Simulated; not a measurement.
# MoO3Bi, r2SCAN +U: a self-consistent calculation at fixed positions

Program: an electronic-structure code (development build), plane waves with its own PAW datasets. The cell is a known structure type with other elements put in, at an estimated volume. It was generated, and needn't be a real material.

## Input

Lengths are in Å, energies in eV and positions fractional. Keys for the starting density, mixing and convergence are left out.

```yaml
crystal:
  lattice:
    - [4.23888874, 0.0, 0.0]
    - [0.0, 4.23888874, 0.0]
    - [0.0, 0.0, 4.23888874]
  atoms:
    - { symbol: Mo, position: [0.0, 0.0, 0.0], spin: 3.0 }
    - { symbol: O, position: [0.5, 0.0, 0.0] }
    - { symbol: O, position: [0.0, 0.5, 0.0] }
    - { symbol: O, position: [0.0, 0.0, 0.5] }
    - { symbol: Bi, position: [0.5, 0.5, 0.5] }
kpoints:
  mp_grid: { grid: [4, 4, 4], shift: [0.0, 0.0, 0.0] }
magnetization:
  spin_polarized: true
scf:
  occupations: { method: fermi_dirac }
hamiltonian:
  pseudopotentials: { kind: paw }
  xc: r2scan
  hubbard:
    projectors: all-electron-ortho-atomic
    sites: [{ species: Mo, l: d, u_eff: 3.77 }]
basis:
  ecutwfc: 500
```

## Result

- Free energy: -19079.4073 eV per cell, -3815.8815 eV per atom (its zero depends on the PAW datasets)
- Energy extrapolated to zero smearing: -19079.3842 eV per cell
- Valence electrons: 47
- k-points at the start of the run: 10
- Spin: collinear
- Total spin moment of the cell: about 2.8 μB

Electrons near each atom are the smooth valence density's integral over a sphere (radii in Å: Mo 1.40, O 0.95, Bi 1.40). The spheres may overlap, only waves up to 11 Å⁻¹ are summed, and the values aren't ionic charges. The spin moments are the program's own, from other spheres that don't overlap.

| Atom | Electrons | Spin moment, μB |
|---|---|---|
| Mo 1 | 12.58 | 1.67 |
| O 2 | 5.63 | -0.02 |
| O 3 | 5.63 | -0.02 |
| O 4 | 5.63 | -0.02 |
| Bi 5 | 12.29 | 0.10 |

Eigenvalues of the Hubbard occupation matrices (spin up; spin down):

- Mo 1 4d: 0.29 0.29 0.93 0.93 0.93; 0.11 0.11 0.11 0.25 0.25

Long-wave Fourier components of the smooth valence density, as its integral over the cell times exp(-iG·r), in electrons:

| h k l | d, Å | Re | Im |
|---|---|---|---|
| 0 0 1 | 4.239 | 4.95 | 0.00 |
| 0 1 0 | 4.239 | 4.95 | 0.00 |
| 1 0 0 | 4.239 | 4.95 | 0.00 |
| 0 1 1 | 2.997 | 10.8 | 0.00 |
| 0 1 -1 | 2.997 | 10.8 | 0.00 |
| 1 0 1 | 2.997 | 10.8 | 0.00 |
| 1 0 -1 | 2.997 | 10.8 | 0.00 |
| 1 1 0 | 2.997 | 10.8 | 0.00 |
| 1 -1 0 | 2.997 | 10.8 | 0.00 |
| 1 1 1 | 2.447 | -11.5 | 0.00 |
| 1 1 -1 | 2.447 | -11.5 | 0.00 |
| 1 -1 1 | 2.447 | -11.5 | 0.00 |
| 1 -1 -1 | 2.447 | -11.5 | 0.00 |
| 0 0 2 | 2.119 | 19.5 | 0.00 |

This state isn't known to be the ground state.
